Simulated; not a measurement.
# Mo4S8Cd, PBE: a self-consistent calculation at fixed positions

Program: an electronic-structure code (development build), plane waves with its own PAW datasets. The cell is a known structure type with other elements put in, then strained and with its atoms displaced. It was generated, and needn't be a real material.

## Input

Lengths are in Å, energies in eV and positions fractional. Keys for the starting density, mixing and convergence are left out.

```yaml
crystal:
  lattice:
    - [6.741674, -0.015862, 0.012286]
    - [3.318863, 5.886702, 0.012861]
    - [3.338168, 1.94852, 5.566683]
  atoms:
    - { symbol: Mo, position: [0.438976, 0.428668, 0.398258] }
    - { symbol: S, position: [0.641656, 0.618472, 0.643456] }
    - { symbol: S, position: [0.682098, 0.664993, 0.041695] }
    - { symbol: S, position: [0.041789, 0.671167, 0.65398] }
    - { symbol: S, position: [0.63825, 0.093257, 0.694811] }
    - { symbol: Cd, position: [0.946487, 0.989917, 0.019344] }
    - { symbol: S, position: [0.146145, 0.100131, 0.578392] }
    - { symbol: S, position: [0.613594, 0.121756, 0.185241] }
    - { symbol: S, position: [0.176506, 0.581938, 0.137644] }
    - { symbol: S, position: [0.153858, 0.126274, 0.142067] }
    - { symbol: Mo, position: [0.391795, 0.39497, 0.818083] }
    - { symbol: Mo, position: [0.866733, 0.330929, 0.388292] }
    - { symbol: Mo, position: [0.377349, 0.781646, 0.433047] }
kpoints:
  mp_grid: { grid: [3, 3, 3], shift: [0.0, 0.0, 0.5] }
magnetization:
  spin_polarized: false
scf:
  occupations: { method: fermi_dirac }
  lower_state_search: "off"
hamiltonian:
  pseudopotentials: { kind: paw }
  xc: pbe
basis:
  ecutwfc: 420
```

## Result

- Free energy: -35295.6741 eV per cell, -2715.0519 eV per atom (its zero depends on the PAW datasets)
- Energy extrapolated to zero smearing: -35295.6096 eV per cell
- Valence electrons: 124
- k-points at the start of the run: 14
- Spin: not polarised

Electrons near each atom are the smooth valence density's integral over a sphere (radii in Å: Mo 1.40, S 1.32, Cd 1.40). The spheres may overlap, only waves up to 11 Å⁻¹ are summed, and the values aren't ionic charges.

| Atom | Electrons |
|---|---|
| Mo 1 | 13.03 |
| S 2 | 5.50 |
| S 3 | 5.36 |
| S 4 | 5.47 |
| S 5 | 5.77 |
| Cd 6 | 19.54 |
| S 7 | 5.66 |
| S 8 | 6.05 |
| S 9 | 5.48 |
| S 10 | 5.66 |
| Mo 11 | 13.15 |
| Mo 12 | 13.05 |
| Mo 13 | 13.25 |

Long-wave Fourier components of the smooth valence density, as its integral over the cell times exp(-iG·r), in electrons:

| h k l | d, Å | Re | Im |
|---|---|---|---|
| 0 0 1 | 5.558 | -5.34 | -9.28 |
| 0 1 0 | 5.558 | -3.16 | -8.01 |
| 1 0 0 | 5.547 | -3.05 | -3.69 |
| 1 1 1 | 5.497 | -14.1 | 13.8 |
| 0 1 1 | 4.812 | 17.5 | -1.89 |
| 1 0 1 | 4.804 | 20.9 | 2.25 |
| 1 1 0 | 4.777 | 29.5 | 6.39 |
| 1 -1 0 | 3.412 | 17.1 | 8.42 |
| 0 1 -1 | 3.404 | 19.6 | 2.45 |
| 1 0 -1 | 3.402 | 15.2 | 10.4 |
| 1 1 2 | 3.388 | 19.0 | -0.49 |
| 1 2 1 | 3.379 | 20.3 | 11.3 |
| 2 1 1 | 3.371 | 18.4 | 13.9 |
| 1 -1 -1 | 2.908 | 15.7 | -7.95 |

This state isn't known to be the ground state.
